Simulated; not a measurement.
# V2F6, PBE: a self-consistent calculation at fixed positions

Program: an electronic-structure code (development build), plane waves with its own PAW datasets. The cell is a slab in vacuum. It was generated, and needn't be a real material.

## Input

Lengths are in Å, energies in eV and positions fractional. Keys for the starting density, mixing and convergence are left out.

```yaml
crystal:
  lattice:
    - [5.085139, 0.0, 0.0]
    - [2.486573, -4.345494, 0.0]
    - [0.0, 0.0, 14.510585]
  atoms:
    - { symbol: V, position: [0.966966, 0.951831, 0.042664] }
    - { symbol: V, position: [0.31068, 0.292668, 0.191251] }
    - { symbol: F, position: [0.396796, 0.953724, 0.26225] }
    - { symbol: F, position: [0.985392, 0.575155, 0.258007] }
    - { symbol: F, position: [0.59106, 0.353865, 0.25311] }
    - { symbol: F, position: [0.25366, 0.617201, 0.107998] }
    - { symbol: F, position: [0.641418, 0.009122, 0.111667] }
    - { symbol: F, position: [0.03134, 0.228886, 0.111024] }
kpoints:
  mp_grid: { grid: [4, 4, 1], shift: [0.5, 0.5, 0.0] }
magnetization:
  spin_polarized: true
scf:
  occupations: { method: gaussian, width: 0.2806 }
hamiltonian:
  pseudopotentials: { kind: paw }
  xc: pbe
basis:
  ecutwfc: 420
```

## Result

- Free energy: -10676.6049 eV per cell, -1334.5756 eV per atom (its zero depends on the PAW datasets)
- Energy extrapolated to zero smearing: -10676.5050 eV per cell
- Valence electrons: 68
- k-points at the start of the run: 8
- Spin: collinear
- Total spin moment of the cell: about 4.0 μB

Electrons near each atom are the smooth valence density's integral over a sphere (radii in Å: V 1.40, F 0.96). The spheres may overlap, only waves up to 11 Å⁻¹ are summed, and the values aren't ionic charges. The spin moments are the program's own, from other spheres that don't overlap.

| Atom | Electrons | Spin moment, μB |
|---|---|---|
| V 1 | 12.76 | 1.85 |
| V 2 | 13.37 | 0.77 |
| F 3 | 6.63 | -0.01 |
| F 4 | 6.63 | -0.01 |
| F 5 | 6.63 | 0.00 |
| F 6 | 6.77 | 0.01 |
| F 7 | 6.77 | 0.01 |
| F 8 | 6.75 | 0.01 |

Long-wave Fourier components of the smooth valence density, as its integral over the cell times exp(-iG·r), in electrons:

| h k l | d, Å | Re | Im |
|---|---|---|---|
| 0 0 1 | 14.511 | 31.5 | -49.4 |
| 0 0 2 | 7.255 | -15.2 | -31.6 |
| 0 0 3 | 4.837 | -8.55 | -0.79 |
| 1 0 0 | 4.414 | 4.26 | -9.59 |
| 1 1 0 | 4.364 | -2.42 | 13.7 |
| 0 1 0 | 4.346 | 6.09 | -9.23 |
| 1 0 1 | 4.223 | 0.57 | 0.32 |
| 1 0 -1 | 4.223 | 19.1 | -6.71 |
| 1 1 1 | 4.179 | 14.5 | 18.0 |
| 1 1 -1 | 4.179 | -1.99 | 1.24 |
| 0 1 1 | 4.163 | 0.04 | -0.86 |
| 0 1 -1 | 4.163 | 19.7 | -4.09 |
| 1 0 2 | 3.771 | 7.90 | 2.45 |
| 1 0 -2 | 3.771 | 21.6 | 11.7 |

This state isn't known to be the ground state.
